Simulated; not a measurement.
# Br6SiSr, HSE06: a self-consistent calculation at fixed positions

Program: an electronic-structure code (development build), plane waves with its own PAW datasets. The cell is a known structure type with other elements put in, at an estimated volume. It was generated, and needn't be a real material.

## Input

Lengths are in Å, energies in eV and positions fractional. Keys for the starting density, mixing and convergence are left out.

```yaml
crystal:
  lattice:
    - [4.523829, 2.611839, 2.942886]
    - [-4.523829, 2.611839, 2.942886]
    - [0.0, -5.223666, 2.942886]
  atoms:
    - { symbol: Br, position: [0.2515, 0.9227, 0.2515] }
    - { symbol: Br, position: [0.2515, 0.2515, 0.9227] }
    - { symbol: Br, position: [0.9227, 0.2515, 0.2515] }
    - { symbol: Br, position: [0.7485, 0.0773, 0.7485] }
    - { symbol: Br, position: [0.0773, 0.7485, 0.7485] }
    - { symbol: Br, position: [0.7485, 0.7485, 0.0773] }
    - { symbol: Si, position: [0.0, 0.0, 0.0] }
    - { symbol: Sr, position: [0.5, 0.5, 0.5] }
kpoints:
  mp_grid: { grid: [2, 2, 2], shift: [0, 0, 0] }
magnetization:
  spin_polarized: false
scf:
  occupations: { method: fermi_dirac, width: 0.101 }
hamiltonian:
  pseudopotentials: { kind: paw }
  xc: hse06
basis:
  ecutwfc: 420
```

## Result

The hybrid ran on the mesh above. Its free energy and density were then corrected to a 3×3×3 mesh, by adding the change that a PBE run showed between the two meshes.

- Free energy: -20897.9497 eV per cell, -2612.2437 eV per atom (its zero depends on the PAW datasets)
- Valence electrons: 56
- k-points at the start of the run: 4
- Spin: not polarised

Electrons near each atom are the smooth valence density's integral over a sphere (radii in Å: Br 1.40, Si 1.40, Sr 1.40). The spheres may overlap, only waves up to 11 Å⁻¹ are summed, and the values aren't ionic charges.

| Atom | Electrons |
|---|---|
| Br 1 | 6.38 |
| Br 2 | 6.38 |
| Br 3 | 6.38 |
| Br 4 | 6.38 |
| Br 5 | 6.38 |
| Br 6 | 6.38 |
| Si 7 | 5.37 |
| Sr 8 | 7.83 |

Long-wave Fourier components of the smooth valence density, as its integral over the cell times exp(-iG·r), in electrons:

| h k l | d, Å | Re | Im |
|---|---|---|---|
| 0 0 1 | 5.860 | 4.97 | 0.00 |
| 0 1 0 | 5.860 | 4.97 | 0.00 |
| 1 0 0 | 5.860 | 4.97 | 0.00 |
| 0 1 -1 | 4.524 | 8.98 | 0.00 |
| 1 0 -1 | 4.524 | 8.98 | 0.00 |
| 1 -1 0 | 4.524 | 8.98 | 0.00 |
| 0 1 1 | 3.846 | 6.63 | 0.00 |
| 1 0 1 | 3.846 | 6.63 | 0.00 |
| 1 1 0 | 3.846 | 6.63 | 0.00 |
| 1 1 -1 | 3.581 | 2.65 | 0.00 |
| 1 -1 1 | 3.581 | 2.65 | 0.00 |
| 1 -1 -1 | 3.581 | 2.65 | 0.00 |
| 1 1 1 | 2.943 | -18.5 | 0.00 |
| 0 0 2 | 2.930 | -2.58 | 0.00 |

This state isn't known to be the ground state.
